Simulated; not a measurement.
# Pb2Tl4Zr2S8, r2SCAN: a self-consistent calculation at fixed positions

Program: an electronic-structure code (development build), plane waves with its own PAW datasets. The cell is strained, with displaced atoms. It was generated, and needn't be a real material.

## Input

Lengths are in Å, energies in eV and positions fractional. Keys for the starting density, mixing and convergence are left out.

```yaml
crystal:
  lattice:
    - [-0.074161, 8.158114, 0.074885]
    - [7.92925, -4.148825, 0.05243]
    - [2.18123, -0.078102, -6.388273]
  atoms:
    - { symbol: Pb, position: [0.639881, 0.010237, 0.73495] }
    - { symbol: Pb, position: [0.378229, 0.998348, 0.231026] }
    - { symbol: Tl, position: [0.62726, 0.484224, 0.775053] }
    - { symbol: Tl, position: [0.131989, 0.510944, 0.710141] }
    - { symbol: Tl, position: [0.391116, 0.499319, 0.230817] }
    - { symbol: Tl, position: [0.860344, 0.484732, 0.2686] }
    - { symbol: Zr, position: [0.119321, 0.968353, 0.761718] }
    - { symbol: Zr, position: [0.882446, 0.996632, 0.222418] }
    - { symbol: S, position: [0.188459, 0.201052, 0.995573] }
    - { symbol: S, position: [0.012791, 0.789921, 0.514813] }
    - { symbol: S, position: [0.779725, 0.814383, 0.997749] }
    - { symbol: S, position: [0.97846, 0.183852, 0.519022] }
    - { symbol: S, position: [0.44186, 0.22321, 0.540408] }
    - { symbol: S, position: [0.235407, 0.792982, 0.955665] }
    - { symbol: S, position: [0.551248, 0.790854, 0.494372] }
    - { symbol: S, position: [0.774294, 0.226664, 0.038523] }
kpoints:
  mp_grid: { grid: [3, 3, 3], shift: [0.0, 0.5, 0.5] }
magnetization:
  spin_polarized: false
scf:
  occupations: { method: fermi_dirac }
  lower_state_search: "off"
hamiltonian:
  pseudopotentials: { kind: paw }
  xc: r2scan
total_charge: 2
basis:
  ecutwfc: 500
```

## Result

- Free energy: -85342.6635 eV per cell, -5333.9165 eV per atom (its zero depends on the PAW datasets)
- Energy extrapolated to zero smearing: -85342.5424 eV per cell
- Valence electrons: 150
- k-points at the start of the run: 14
- Spin: not polarised

Electrons near each atom are the smooth valence density's integral over a sphere (radii in Å: Pb 1.40, Tl 1.40, Zr 1.40, S 1.32). The spheres may overlap, only waves up to 11 Å⁻¹ are summed, and the values aren't ionic charges.

| Atom | Electrons |
|---|---|
| Pb 1 | 11.84 |
| Pb 2 | 11.77 |
| Tl 3 | 11.11 |
| Tl 4 | 11.10 |
| Tl 5 | 11.10 |
| Tl 6 | 11.11 |
| Zr 7 | 9.92 |
| Zr 8 | 9.82 |
| S 9 | 5.28 |
| S 10 | 5.29 |
| S 11 | 5.39 |
| S 12 | 5.23 |
| S 13 | 5.19 |
| S 14 | 5.38 |
| S 15 | 5.18 |
| S 16 | 5.21 |

Long-wave Fourier components of the smooth valence density, as its integral over the cell times exp(-iG·r), in electrons:

| h k l | d, Å | Re | Im |
|---|---|---|---|
| 0 1 0 | 7.497 | 10.9 | -0.08 |
| 1 -1 0 | 7.199 | 0.16 | -1.78 |
| 1 0 0 | 7.131 | 1.46 | 2.47 |
| 0 0 1 | 6.412 | 1.57 | 2.45 |
| 0 1 1 | 5.859 | 1.19 | 0.38 |
| 1 -1 -1 | 5.240 | 3.31 | 0.55 |
| 1 0 1 | 5.116 | 0.46 | 2.34 |
| 1 0 -1 | 4.482 | -0.40 | -1.47 |
| 1 -1 1 | 4.436 | 3.03 | -3.32 |
| 1 -2 0 | 4.283 | -2.71 | 1.90 |
| 0 1 -1 | 4.260 | 5.20 | -1.45 |
| 1 1 0 | 4.241 | 3.73 | 1.25 |
| 1 -2 -1 | 4.129 | -0.10 | -0.53 |
| 2 -1 0 | 4.078 | -4.98 | 0.30 |

This state isn't known to be the ground state.
